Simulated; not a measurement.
# H2Si2Ga2Ca2, PBEsol: a self-consistent calculation at fixed positions

Program: an electronic-structure code (development build), plane waves with its own PAW datasets. The cell is a slab in vacuum. It was generated, and needn't be a real material.

## Input

Lengths are in Å, energies in eV and positions fractional. Keys for the starting density, mixing and convergence are left out.

```yaml
crystal:
  lattice:
    - [4.146475, 0.0, 0.0]
    - [2.20908, -5.772767, 0.0]
    - [0.0, 0.0, 20.82775061]
  atoms:
    - { symbol: H, position: [0.404869, 0.664118, 0.46155049] }
    - { symbol: H, position: [0.998723, 0.364772, 0.59189064] }
    - { symbol: Si, position: [0.111641, 0.298084, 0.41311024] }
    - { symbol: Si, position: [0.750925, 0.948164, 0.57969995] }
    - { symbol: Ga, position: [0.575112, 0.422833, 0.40810936] }
    - { symbol: Ga, position: [0.154946, 0.133247, 0.55556743] }
    - { symbol: Ca, position: [0.865452, 0.870485, 0.42305866] }
    - { symbol: Ca, position: [0.481127, 0.444845, 0.54367131] }
kpoints:
  mp_grid: { grid: [5, 3, 1], shift: [0.0, 0.0, 0.0] }
magnetization:
  spin_polarized: false
scf:
  occupations: { method: fermi_dirac, width: 0.074 }
  lower_state_search: "off"
hamiltonian:
  pseudopotentials: { kind: paw }
  xc: pbesol
efield:
  axis: 3
  dipole_correction: true
basis:
  ecutwfc: 420
```

## Result

- Free energy: -12346.8391 eV per cell, -1543.3549 eV per atom (its zero depends on the PAW datasets)
- Energy extrapolated to zero smearing: -12346.7976 eV per cell
- Valence electrons: 56
- k-points at the start of the run: 8
- Spin: not polarised

Electrons near each atom are the smooth valence density's integral over a sphere (radii in Å: H 0.66, Si 1.40, Ga 1.40, Ca 1.40). The spheres may overlap, only waves up to 11 Å⁻¹ are summed, and the values aren't ionic charges.

| Atom | Electrons |
|---|---|
| H 1 | 0.66 |
| H 2 | 0.70 |
| Si 3 | 3.50 |
| Si 4 | 3.15 |
| Ga 5 | 12.46 |
| Ga 6 | 12.42 |
| Ca 7 | 8.36 |
| Ca 8 | 8.55 |

Long-wave Fourier components of the smooth valence density, as its integral over the cell times exp(-iG·r), in electrons:

| h k l | d, Å | Re | Im |
|---|---|---|---|
| 0 0 1 | 20.828 | -49.6 | -4.35 |
| 0 0 2 | 10.414 | 32.8 | 5.91 |
| 0 0 3 | 6.943 | -11.7 | -3.35 |
| 0 1 0 | 5.773 | -3.75 | -12.7 |
| 0 1 1 | 5.563 | 5.08 | 16.5 |
| 0 1 -1 | 5.563 | 0.92 | 6.16 |
| 0 0 4 | 5.207 | -7.38 | -2.61 |
| 0 1 2 | 5.049 | -5.61 | -16.1 |
| 0 1 -2 | 5.049 | 3.43 | 0.49 |
| 0 1 3 | 4.439 | 6.17 | 11.6 |
| 0 1 -3 | 4.439 | -8.29 | -4.97 |
| 0 0 5 | 4.166 | 19.9 | 9.84 |
| 1 1 0 | 3.931 | 11.2 | -0.38 |
| 1 0 0 | 3.873 | -3.94 | 0.60 |

This state isn't known to be the ground state.
